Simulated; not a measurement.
# Sc4N4, PBE: a self-consistent calculation at fixed positions

Program: an electronic-structure code (development build), plane waves with its own PAW datasets. The cell is strained, with displaced atoms. It was generated, and needn't be a real material.

## Input

Lengths are in Å, energies in eV and positions fractional. Keys for the starting density, mixing and convergence are left out.

```yaml
crystal:
  lattice:
    - [-2.274673, 0.005511, 2.277517]
    - [2.285412, -4.553015, 2.277233]
    - [2.27513, 4.553756, 2.288997]
  atoms:
    - { symbol: Sc, position: [0.980201, 0.247648, 0.770874] }
    - { symbol: Sc, position: [0.997865, 0.758432, 0.2466] }
    - { symbol: Sc, position: [0.528167, 0.2351, 0.247722] }
    - { symbol: Sc, position: [0.509884, 0.754744, 0.761696] }
    - { symbol: "N", position: [0.979804, 0.994003, 0.029851] }
    - { symbol: "N", position: [0.016176, 0.511271, 0.518404] }
    - { symbol: "N", position: [0.514795, 0.012628, 0.492428] }
    - { symbol: "N", position: [0.504558, 0.506645, 0.013266] }
kpoints:
  mp_grid: { grid: [6, 4, 4], shift: [0.5, 0.0, 0.0] }
magnetization:
  spin_polarized: false
scf:
  occupations: { method: fermi_dirac }
  lower_state_search: "off"
hamiltonian:
  pseudopotentials: { kind: paw }
  xc: pbe
basis:
  ecutwfc: 420
```

## Result

- Free energy: -10093.8253 eV per cell, -1261.7282 eV per atom (its zero depends on the PAW datasets)
- Energy extrapolated to zero smearing: -10093.8227 eV per cell
- Valence electrons: 64
- k-points at the start of the run: 48
- Spin: not polarised

Electrons near each atom are the smooth valence density's integral over a sphere (radii in Å: Sc 1.40, N 1.02). The spheres may overlap, only waves up to 11 Å⁻¹ are summed, and the values aren't ionic charges.

| Atom | Electrons |
|---|---|
| Sc 1 | 9.81 |
| Sc 2 | 10.02 |
| Sc 3 | 10.00 |
| Sc 4 | 9.86 |
| N 5 | 4.98 |
| N 6 | 4.81 |
| N 7 | 4.88 |
| N 8 | 4.88 |

Long-wave Fourier components of the smooth valence density, as the integral over the cell of the density times exp(-iG·r), in electrons:

| h k l | d, Å | Re | Im |
|---|---|---|---|
| 0 0 1 | 5.266 | 2.01 | -1.04 |
| 0 1 0 | 5.265 | 1.64 | 0.36 |
| 0 1 -1 | 4.553 | 0.00 | 2.02 |
| 0 1 1 | 3.227 | -0.06 | -1.72 |
| 1 0 0 | 3.219 | 0.03 | 3.10 |
| 1 0 1 | 2.750 | 0.53 | 0.71 |
| 1 -1 0 | 2.747 | -1.61 | 0.65 |
| 0 1 -2 | 2.747 | -2.09 | -0.35 |
| 0 2 -1 | 2.747 | -0.76 | 1.67 |
| 1 1 0 | 2.745 | 1.09 | 1.54 |
| 1 0 -1 | 2.743 | 0.19 | 0.65 |
| 0 0 2 | 2.633 | -10.2 | -0.20 |
| 1 -1 1 | 2.633 | -9.95 | 0.78 |
| 0 2 0 | 2.632 | -10.1 | -1.25 |

This state isn't known to be the ground state.
